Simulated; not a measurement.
# C4Hg2N4, a composed functional: a self-consistent calculation at fixed positions

Program: an electronic-structure code (development build), plane waves with its own PAW datasets. The cell is a slab in vacuum. It was generated, and needn't be a real material.

## Input

Lengths are in Å, energies in eV and positions fractional. Keys for the starting density, mixing and convergence are left out.

```yaml
crystal:
  lattice:
    - [8.817092, 0.0, 0.0]
    - [-0.024952, -6.203674, 0.0]
    - [0.0, 0.0, 19.86922966]
  atoms:
    - { symbol: C, position: [0.584895, 0.203614, 0.56170085] }
    - { symbol: C, position: [0.20842, 0.181722, 0.56203351] }
    - { symbol: C, position: [0.908267, 0.808189, 0.42779716] }
    - { symbol: C, position: [0.423776, 0.833376, 0.48277823] }
    - { symbol: Hg, position: [0.417181, 0.027817, 0.56677033] }
    - { symbol: Hg, position: [0.923496, 0.508862, 0.56331498] }
    - { symbol: "N", position: [0.721599, 0.316634, 0.57063788] }
    - { symbol: "N", position: [0.106189, 0.329104, 0.57220284] }
    - { symbol: "N", position: [0.903274, 0.708959, 0.47889477] }
    - { symbol: "N", position: [0.400508, 0.699673, 0.43287242] }
kpoints:
  mp_grid: { grid: [2, 3, 1], shift: [0.5, 0.0, 0.0] }
magnetization:
  spin_polarized: false
scf:
  occupations: { method: fermi_dirac }
  lower_state_search: "off"
hamiltonian:
  pseudopotentials: { kind: paw }
  xc:
    exchange: { pbe: { weight: 1.0, kappa: 0.796, mu: 0.1938 } }
    correlation: { pbe: { weight: 1.0, beta: 0.0332 } }
efield:
  axis: 3
  dipole_correction: true
basis:
  ecutwfc: 420
```

## Result

- Free energy: -30126.5260 eV per cell, -3012.6526 eV per atom (its zero depends on the PAW datasets)
- Energy extrapolated to zero smearing: -30126.5214 eV per cell
- Valence electrons: 76
- k-points at the start of the run: 3
- Spin: not polarised

Electrons near each atom are the smooth valence density's integral over a sphere (radii in Å: C 1.06, Hg 1.40, N 1.02). The spheres may overlap, only waves up to 11 Å⁻¹ are summed, and the values aren't ionic charges.

| Atom | Electrons |
|---|---|
| C 1 | 4.04 |
| C 2 | 4.07 |
| C 3 | 4.30 |
| C 4 | 4.14 |
| Hg 5 | 19.12 |
| Hg 6 | 18.75 |
| N 7 | 4.81 |
| N 8 | 5.10 |
| N 9 | 5.30 |
| N 10 | 4.83 |

Long-wave Fourier components of the smooth valence density, as the integral over the cell of the density times exp(-iG·r), in electrons:

| h k l | d, Å | Re | Im |
|---|---|---|---|
| 0 0 1 | 19.869 | -69.3 | 17.8 |
| 0 0 2 | 9.935 | 51.2 | -31.4 |
| 1 0 0 | 8.817 | 0.89 | -0.30 |
| 1 0 1 | 8.059 | -0.61 | 0.46 |
| 1 0 -1 | 8.059 | -1.14 | -0.11 |
| 0 0 3 | 6.623 | -26.5 | 37.9 |
| 1 0 2 | 6.595 | 0.44 | -0.43 |
| 1 0 -2 | 6.595 | 1.24 | 0.79 |
| 0 1 0 | 6.204 | -1.42 | -1.56 |
| 0 1 1 | 5.922 | 12.3 | 0.21 |
| 0 1 -1 | 5.922 | -9.65 | 1.40 |
| 1 0 3 | 5.295 | -0.43 | 0.31 |
| 1 0 -3 | 5.295 | -1.17 | -1.61 |
| 0 1 2 | 5.262 | -20.5 | 2.31 |

This state isn't known to be the ground state.
